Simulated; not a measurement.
# O10CsV3Sr2, a composed functional: a self-consistent calculation at fixed positions

Program: an electronic-structure code (development build), plane waves with its own PAW datasets. The cell is a known structure type with other elements put in, then strained and with its atoms displaced. It was generated, and needn't be a real material.

## Input

Lengths are in Å, energies in eV and positions fractional. Keys for the starting density, mixing and convergence are left out.

```yaml
crystal:
  lattice:
    - [3.89461, -0.008086, 0.005833]
    - [-0.008086, 3.913241, 0.001265]
    - [0.022871, 0.004959, 15.331638]
  atoms:
    - { symbol: O, position: [0.007137, 0.489209, 0.275309] }
    - { symbol: O, position: [0.498805, 0.987978, 0.27235] }
    - { symbol: O, position: [0.98861, 0.509854, 0.732692] }
    - { symbol: O, position: [0.511427, 0.985517, 0.735656] }
    - { symbol: O, position: [0.998917, 0.972811, 0.400223] }
    - { symbol: O, position: [0.989076, 0.998727, 0.602937] }
    - { symbol: Cs, position: [0.477979, 0.514312, 0.498783] }
    - { symbol: O, position: [0.989704, 0.498973, 0.008387] }
    - { symbol: O, position: [0.52327, 0.979521, 0.99842] }
    - { symbol: V, position: [0.99147, 0.991026, 0.997727] }
    - { symbol: V, position: [0.024529, 0.968097, 0.282573] }
    - { symbol: V, position: [0.017192, 0.0227, 0.710649] }
    - { symbol: Sr, position: [0.453093, 0.530108, 0.145457] }
    - { symbol: Sr, position: [0.489836, 0.493595, 0.853578] }
    - { symbol: O, position: [0.984407, 0.996963, 0.12634] }
    - { symbol: O, position: [0.017741, 0.969114, 0.874148] }
kpoints:
  mp_grid: { grid: [5, 5, 2], shift: [0.0, 0.5, 0.5] }
magnetization:
  spin_polarized: false
scf:
  occupations: { method: fermi_dirac }
  lower_state_search: "off"
hamiltonian:
  pseudopotentials: { kind: paw }
  xc: { exchange: b88, correlation: lda }
basis:
  ecutwfc: 420
```

## Result

- Free energy: -27566.0688 eV per cell, -1722.8793 eV per atom (its zero depends on the PAW datasets)
- Energy extrapolated to zero smearing: -27566.0535 eV per cell
- Valence electrons: 128
- k-points at the start of the run: 25
- Spin: not polarised

Electrons near each atom are the smooth valence density's integral over a sphere (radii in Å: O 0.95, Cs 1.40, V 1.40, Sr 1.40). The spheres may overlap, only waves up to 11 Å⁻¹ are summed, and the values aren't ionic charges.

| Atom | Electrons |
|---|---|
| O 1 | 5.67 |
| O 2 | 5.68 |
| O 3 | 5.66 |
| O 4 | 5.67 |
| O 5 | 5.56 |
| O 6 | 5.66 |
| Cs 7 | 6.72 |
| O 8 | 5.69 |
| O 9 | 5.71 |
| V 10 | 13.20 |
| V 11 | 13.11 |
| V 12 | 13.32 |
| Sr 13 | 8.03 |
| Sr 14 | 8.02 |
| O 15 | 5.66 |
| O 16 | 5.66 |

Long-wave Fourier components of the smooth valence density, as its integral over the cell times exp(-iG·r), in electrons:

| h k l | d, Å | Re | Im |
|---|---|---|---|
| 0 0 1 | 15.332 | 17.8 | -0.09 |
| 0 0 2 | 7.666 | -14.2 | 0.14 |
| 0 0 3 | 5.111 | 19.4 | -0.43 |
| 0 1 0 | 3.913 | 32.0 | 5.88 |
| 1 0 0 | 3.895 | 32.5 | -2.89 |
| 0 0 4 | 3.833 | 24.3 | -0.69 |
| 0 1 1 | 3.792 | 5.02 | 1.60 |
| 0 1 -1 | 3.791 | -1.62 | 0.82 |
| 1 0 1 | 3.777 | -0.49 | 0.68 |
| 1 0 -1 | 3.772 | 3.35 | 1.46 |
| 0 1 2 | 3.486 | -6.93 | 0.06 |
| 0 1 -2 | 3.484 | -3.70 | 0.36 |
| 1 0 2 | 3.476 | -4.71 | 1.92 |
| 1 0 -2 | 3.468 | -5.60 | 4.65 |

This state isn't known to be the ground state.
